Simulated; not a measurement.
# Ge2Ir4Pr2, PBE: a self-consistent calculation at fixed positions

Program: an electronic-structure code (development build), plane waves with its own PAW datasets. The cell is a known structure type with other elements put in, then strained and with its atoms displaced. It was generated, and needn't be a real material.

## Input

Lengths are in Å, energies in eV and positions fractional. Keys for the starting density, mixing and convergence are left out.

```yaml
crystal:
  lattice:
    - [5.11146, -0.039512, 0.07091]
    - [-0.031816, 4.181502, -0.059393]
    - [0.096882, -0.100775, 7.031939]
  atoms:
    - { symbol: Ge, position: [0.226095, 0.04863, 0.880113] }
    - { symbol: Ge, position: [0.742288, 0.007858, 0.129866] }
    - { symbol: Ir, position: [0.011677, 0.509229, 0.006141] }
    - { symbol: Ir, position: [0.469992, 0.486273, 0.008747] }
    - { symbol: Ir, position: [0.228755, 0.54671, 0.709776] }
    - { symbol: Ir, position: [0.779066, 0.469515, 0.318459] }
    - { symbol: Pr, position: [0.270613, 0.977408, 0.316654] }
    - { symbol: Pr, position: [0.748392, 0.006331, 0.704227] }
kpoints:
  mp_grid: { grid: [4, 4, 3], shift: [0.5, 0.0, 0.5] }
magnetization:
  spin_polarized: false
scf:
  occupations: { method: fermi_dirac }
  lower_state_search: "off"
hamiltonian:
  pseudopotentials: { kind: paw }
  xc: pbe
basis:
  ecutwfc: 420
```

## Result

- Free energy: -70199.3671 eV per cell, -8774.9209 eV per atom (its zero depends on the PAW datasets)
- Energy extrapolated to zero smearing: -70198.9226 eV per cell
- Valence electrons: 122
- k-points at the start of the run: 24
- Spin: not polarised

Electrons near each atom are the smooth valence density's integral over a sphere (radii in Å: Ge 1.40, Ir 1.40, Pr 1.40). The spheres may overlap, only waves up to 11 Å⁻¹ are summed, and the values aren't ionic charges.

| Atom | Electrons |
|---|---|
| Ge 1 | 13.87 |
| Ge 2 | 13.56 |
| Ir 3 | 16.72 |
| Ir 4 | 16.48 |
| Ir 5 | 16.30 |
| Ir 6 | 16.07 |
| Pr 7 | 10.47 |
| Pr 8 | 10.45 |

Long-wave Fourier components of the smooth valence density, as its integral over the cell times exp(-iG·r), in electrons:

| h k l | d, Å | Re | Im |
|---|---|---|---|
| 0 0 1 | 7.028 | 31.0 | -0.60 |
| 1 0 0 | 5.110 | 4.50 | -3.54 |
| 1 0 1 | 4.188 | 24.3 | -2.66 |
| 0 1 0 | 4.180 | -12.1 | -2.25 |
| 1 0 -1 | 4.080 | -24.0 | -6.97 |
| 0 1 -1 | 3.638 | -3.38 | -3.54 |
| 0 1 1 | 3.549 | -7.85 | -3.02 |
| 0 0 2 | 3.514 | -5.17 | 2.40 |
| 1 -1 0 | 3.259 | -7.00 | 2.27 |
| 1 1 0 | 3.212 | 0.23 | 4.29 |
| 1 -1 1 | 3.002 | -8.74 | 7.56 |
| 1 0 2 | 2.933 | 12.0 | -0.02 |
| 1 1 -1 | 2.926 | 12.6 | 5.55 |
| 1 1 1 | 2.917 | -16.3 | 6.28 |

This state isn't known to be the ground state.
